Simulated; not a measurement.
# O4K4Ag4, a composed functional: a self-consistent calculation at fixed positions

Program: an electronic-structure code (development build), plane waves with its own PAW datasets. The cell is strained, with displaced atoms. It was generated, and needn't be a real material.

## Input

Lengths are in Å, energies in eV and positions fractional. Keys for the starting density, mixing and convergence are left out.

```yaml
crystal:
  lattice:
    - [-0.016726, 0.058261, 5.519587]
    - [4.848347, -4.900071, 2.691614]
    - [5.051053, 5.086052, -2.722029]
  atoms:
    - { symbol: O, position: [0.008988, 0.292473, 0.301342] }
    - { symbol: O, position: [0.288074, 0.70395, 0.286471] }
    - { symbol: O, position: [0.99706, 0.694096, 0.704983] }
    - { symbol: O, position: [0.691535, 0.304103, 0.693466] }
    - { symbol: K, position: [0.480832, 0.687835, 0.677753] }
    - { symbol: K, position: [0.163951, 0.317103, 0.662938] }
    - { symbol: K, position: [0.498751, 0.316979, 0.328042] }
    - { symbol: K, position: [0.814513, 0.68495, 0.322815] }
    - { symbol: Ag, position: [0.160651, 0.010293, 0.30131] }
    - { symbol: Ag, position: [0.15488, 0.708472, 0.999164] }
    - { symbol: Ag, position: [0.841169, 0.997204, 0.696553] }
    - { symbol: Ag, position: [0.853275, 0.294848, 0.987505] }
kpoints:
  mp_grid: { grid: [4, 3, 3], shift: [0.0, 0.5, 0.5] }
magnetization:
  spin_polarized: false
scf:
  occupations: { method: gaussian, width: 0.0383 }
  lower_state_search: "off"
hamiltonian:
  pseudopotentials: { kind: paw }
  xc: { exchange: { slater: 0.28, rpw86: 0.72 }, correlation: lyp }
basis:
  ecutwfc: 420
```

## Result

- Free energy: -38680.6221 eV per cell, -3223.3852 eV per atom (its zero depends on the PAW datasets)
- Energy extrapolated to zero smearing: -38680.6221 eV per cell
- Valence electrons: 136
- k-points at the start of the run: 19
- Spin: not polarised

Electrons near each atom are the smooth valence density's integral over a sphere (radii in Å: O 0.95, K 1.40, Ag 1.40). The spheres may overlap, only waves up to 11 Å⁻¹ are summed, and the values aren't ionic charges.

| Atom | Electrons |
|---|---|
| O 1 | 5.58 |
| O 2 | 5.56 |
| O 3 | 5.55 |
| O 4 | 5.55 |
| K 5 | 7.86 |
| K 6 | 7.88 |
| K 7 | 7.87 |
| K 8 | 7.86 |
| Ag 9 | 18.24 |
| Ag 10 | 18.11 |
| Ag 11 | 18.10 |
| Ag 12 | 18.00 |

Long-wave Fourier components of the smooth valence density, as the integral over the cell of the density times exp(-iG·r), in electrons:

| h k l | d, Å | Re | Im |
|---|---|---|---|
| 0 0 1 | 7.182 | 2.00 | 1.04 |
| 0 1 0 | 6.918 | 5.75 | -0.65 |
| 0 1 -1 | 5.019 | -11.5 | 2.78 |
| 0 1 1 | 4.947 | -12.2 | 1.01 |
| 1 0 0 | 4.880 | 36.3 | -1.47 |
| 1 0 -1 | 4.833 | 39.5 | -1.44 |
| 1 1 0 | 4.806 | 35.7 | -1.38 |
| 1 1 -1 | 4.793 | 39.9 | -2.49 |
| 0 0 2 | 3.591 | -23.7 | 1.02 |
| 1 0 1 | 3.537 | -10.8 | 0.33 |
| 1 1 1 | 3.496 | -6.71 | 1.26 |
| 1 0 -2 | 3.484 | -6.40 | -0.85 |
| 1 -1 0 | 3.482 | -9.69 | 0.98 |
| 1 1 -2 | 3.481 | -8.64 | -0.01 |

This state isn't known to be the ground state.
